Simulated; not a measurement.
# MnF2, r2SCAN with spin-orbit coupling: a self-consistent calculation at fixed positions

Program: an electronic-structure code (development build), plane waves with its own PAW datasets. The cell is a known structure type with other elements put in, at an estimated volume. It was generated, and needn't be a real material.

## Input

Lengths are in Å, energies in eV and positions fractional. Keys for the starting density, mixing and convergence are left out.

```yaml
crystal:
  lattice:
    - [0.0, 2.575311, 2.575311]
    - [2.575311, 0.0, 2.575311]
    - [2.575311, 2.575311, 0.0]
  atoms:
    - { symbol: Mn, position: [0.0, 0.0, 0.0], spin: 4.5, spin_axis: [0.0, 0.70711, 0.70711] }
    - { symbol: F, position: [0.25, 0.25, 0.25] }
    - { symbol: F, position: [0.75, 0.75, 0.75] }
kpoints:
  mp_grid: { grid: [6, 6, 6], shift: [0.0, 0.0, 0.0] }
magnetization:
  noncollinear: true
  spin_orbit: true
scf:
  occupations: { method: gaussian, width: 0.0392 }
hamiltonian:
  pseudopotentials: { kind: paw_fr }
  xc: r2scan
basis:
  ecutwfc: 500
```

## Result

- Free energy: -5525.0681 eV per cell, -1841.6894 eV per atom (its zero depends on the PAW datasets)
- Energy extrapolated to zero smearing: -5525.0681 eV per cell
- Valence electrons: 29
- k-points at the start of the run: 46
- Spin: spinor wavefunctions
- Total spin moment of the cell: about (0.0, 3.5, 3.5) μB

Electrons near each atom are the smooth valence density's integral over a sphere (radii in Å: Mn 1.40, F 0.96). The spheres may overlap, only waves up to 11 Å⁻¹ are summed, and the values aren't ionic charges. The spin moments are the program's own, under a smooth weight round each atom that overlaps its neighbours', so an atom can show some of a neighbour's spin and they needn't add up to the total.

| Atom | Electrons | Spin moment (x, y, z), μB |
|---|---|---|
| Mn 1 | 13.87 | 0.00, 3.09, 3.09 |
| F 2 | 6.77 | 0.00, 0.27, 0.27 |
| F 3 | 6.77 | 0.00, 0.27, 0.27 |

Long-wave Fourier components of the smooth valence density, as its integral over the cell times exp(-iG·r), in electrons:

| h k l | d, Å | Re | Im |
|---|---|---|---|
| 0 0 1 | 2.974 | 10.3 | 0.00 |
| 0 1 0 | 2.974 | 10.3 | 0.00 |
| 1 0 0 | 2.974 | 10.3 | 0.00 |
| 1 1 1 | 2.974 | 10.3 | 0.00 |
| 0 1 1 | 2.575 | -0.68 | 0.00 |
| 1 0 1 | 2.575 | -0.68 | 0.00 |
| 1 1 0 | 2.575 | -0.68 | 0.00 |
| 0 1 -1 | 1.821 | 14.1 | 0.00 |
| 1 0 -1 | 1.821 | 14.1 | 0.00 |
| 1 1 2 | 1.821 | 14.1 | 0.00 |
| 1 -1 0 | 1.821 | 14.1 | 0.00 |
| 1 2 1 | 1.821 | 14.1 | 0.00 |
| 2 1 1 | 1.821 | 14.1 | 0.00 |
| 0 1 2 | 1.553 | 5.65 | 0.00 |

This state isn't known to be the ground state.
